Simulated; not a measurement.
# Fe4, a composed functional: a self-consistent calculation at fixed positions

Program: an electronic-structure code (development build), plane waves with its own PAW datasets. The cell is a slab in vacuum. It was generated, and needn't be a real material.

## Input

Lengths are in Å, energies in eV and positions fractional. Keys for the starting density, mixing and convergence are left out.

```yaml
crystal:
  lattice:
    - [2.40031, 0.0, 0.0]
    - [1.156199, 2.138621, 0.0]
    - [0.0, 0.0, 22.92010314]
  atoms:
    - { symbol: Fe, position: [0.123959, 0.176242, 0.37085348] }
    - { symbol: Fe, position: [0.592089, 0.440607, 0.44875837] }
    - { symbol: Fe, position: [0.862597, 0.764528, 0.54906371] }
    - { symbol: Fe, position: [0.256529, 0.092037, 0.62914652] }
kpoints:
  mp_grid: { grid: [8, 8, 1], shift: [0.5, 0.5, 0.0] }
magnetization:
  spin_polarized: false
scf:
  occupations: { method: gaussian, width: 0.0406 }
  lower_state_search: "off"
hamiltonian:
  pseudopotentials: { kind: paw }
  xc:
    exchange: { pbe: { weight: 1.0, kappa: 0.921, mu: 0.1951 } }
    correlation: pbesol
efield:
  axis: 3
  dipole_correction: true
  amplitude: 0.058
basis:
  ecutwfc: 420
```

## Result

- Free energy: -17905.8324 eV per cell, -4476.4581 eV per atom (its zero depends on the PAW datasets)
- Energy extrapolated to zero smearing: -17905.8283 eV per cell
- Valence electrons: 64
- k-points at the start of the run: 32
- Spin: not polarised

Electrons near each atom are the smooth valence density's integral over a sphere (radii in Å: Fe 1.40). The spheres may overlap, only waves up to 11 Å⁻¹ are summed, and the values aren't ionic charges.

| Atom | Electrons |
|---|---|
| Fe 1 | 16.35 |
| Fe 2 | 16.52 |
| Fe 3 | 16.40 |
| Fe 4 | 16.23 |

Long-wave Fourier components of the smooth valence density, as its integral over the cell times exp(-iG·r), in electrons:

| h k l | d, Å | Re | Im |
|---|---|---|---|
| 0 0 1 | 22.920 | -52.1 | -0.21 |
| 0 0 2 | 11.460 | 23.5 | 0.34 |
| 0 0 3 | 7.640 | 5.24 | -0.36 |
| 0 0 4 | 5.730 | -19.9 | 0.24 |
| 0 0 5 | 4.584 | 16.9 | 0.01 |
| 0 0 6 | 3.820 | -4.24 | -0.33 |
| 0 0 7 | 3.274 | -5.46 | 0.68 |
| 0 0 8 | 2.865 | 3.80 | -0.99 |
| 0 0 9 | 2.547 | 8.62 | 1.21 |
| 0 0 10 | 2.292 | -23.7 | -1.30 |
| 0 1 0 | 2.139 | 3.90 | -7.16 |
| 0 1 1 | 2.129 | -6.71 | 8.81 |
| 0 1 -1 | 2.129 | 5.17 | -1.92 |
| 1 0 0 | 2.111 | 4.23 | -3.39 |

This state isn't known to be the ground state.
